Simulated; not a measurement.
# KAuF6, r2SCAN: a self-consistent calculation at fixed positions

Program: an electronic-structure code (development build), plane waves with its own PAW datasets. The cell matches entry 1510146 of the Crystallography Open Database, at 1.010 times its volume per atom.

## Input

Lengths are in Å, energies in eV and positions fractional. Keys for the starting density, mixing and convergence are left out.

```yaml
crystal:
  lattice:
    - [3.76107, 2.171456, 2.446833]
    - [-3.76107, 2.171456, 2.446833]
    - [0.0, -4.342912, 2.446833]
  atoms:
    - { symbol: K, position: [0.5, 0.5001, 0.5] }
    - { symbol: Au, position: [0.0, 0.0, 0.0] }
    - { symbol: F, position: [0.2787, 0.2787, 0.9493] }
    - { symbol: F, position: [0.9493, 0.2787, 0.2787] }
    - { symbol: F, position: [0.2787, 0.9493, 0.2787] }
    - { symbol: F, position: [0.0507, 0.7213, 0.7213] }
    - { symbol: F, position: [0.7213, 0.7213, 0.0507] }
    - { symbol: F, position: [0.7213, 0.0507, 0.7213] }
kpoints:
  mp_grid: { grid: [4, 4, 4], shift: [0.0, 0.0, 0.0] }
magnetization:
  spin_polarized: false
scf:
  occupations: { method: fermi_dirac, width: 0.0575 }
  lower_state_search: "off"
hamiltonian:
  pseudopotentials: { kind: paw }
  xc: r2scan
basis:
  ecutwfc: 500
```

## Result

- Free energy: -19560.4567 eV per cell, -2445.0571 eV per atom (its zero depends on the PAW datasets)
- Energy extrapolated to zero smearing: -19560.4567 eV per cell
- Valence electrons: 70
- k-points at the start of the run: 24
- Spin: not polarised

Electrons near each atom are the smooth valence density's integral over a sphere (radii in Å: K 1.40, Au 1.40, F 0.96). The spheres may overlap, only waves up to 11 Å⁻¹ are summed, and the values aren't ionic charges.

| Atom | Electrons |
|---|---|
| K 1 | 7.81 |
| Au 2 | 18.86 |
| F 3 | 6.71 |
| F 4 | 6.71 |
| F 5 | 6.71 |
| F 6 | 6.71 |
| F 7 | 6.71 |
| F 8 | 6.71 |

Long-wave Fourier components of the smooth valence density, as the integral over the cell of the density times exp(-iG·r), in electrons:

| h k l | d, Å | Re | Im |
|---|---|---|---|
| 0 0 1 | 4.872 | 15.8 | 0.00 |
| 1 0 0 | 4.872 | 15.8 | 0.00 |
| 0 1 0 | 4.872 | 15.8 | 0.00 |
| 1 0 -1 | 3.761 | 19.7 | 0.00 |
| 0 1 -1 | 3.761 | 19.7 | 0.00 |
| 1 -1 0 | 3.761 | 19.7 | 0.00 |
| 0 1 1 | 3.198 | 9.79 | 0.00 |
| 1 1 0 | 3.198 | 9.79 | 0.00 |
| 1 0 1 | 3.198 | 9.79 | 0.00 |
| 1 1 -1 | 2.977 | 18.3 | 0.00 |
| 1 -1 -1 | 2.977 | 18.3 | 0.00 |
| 1 -1 1 | 2.977 | 18.3 | 0.00 |
| 1 1 1 | 2.447 | -23.5 | 0.00 |
| 0 0 2 | 2.436 | 2.98 | 0.00 |

This state isn't known to be the ground state.
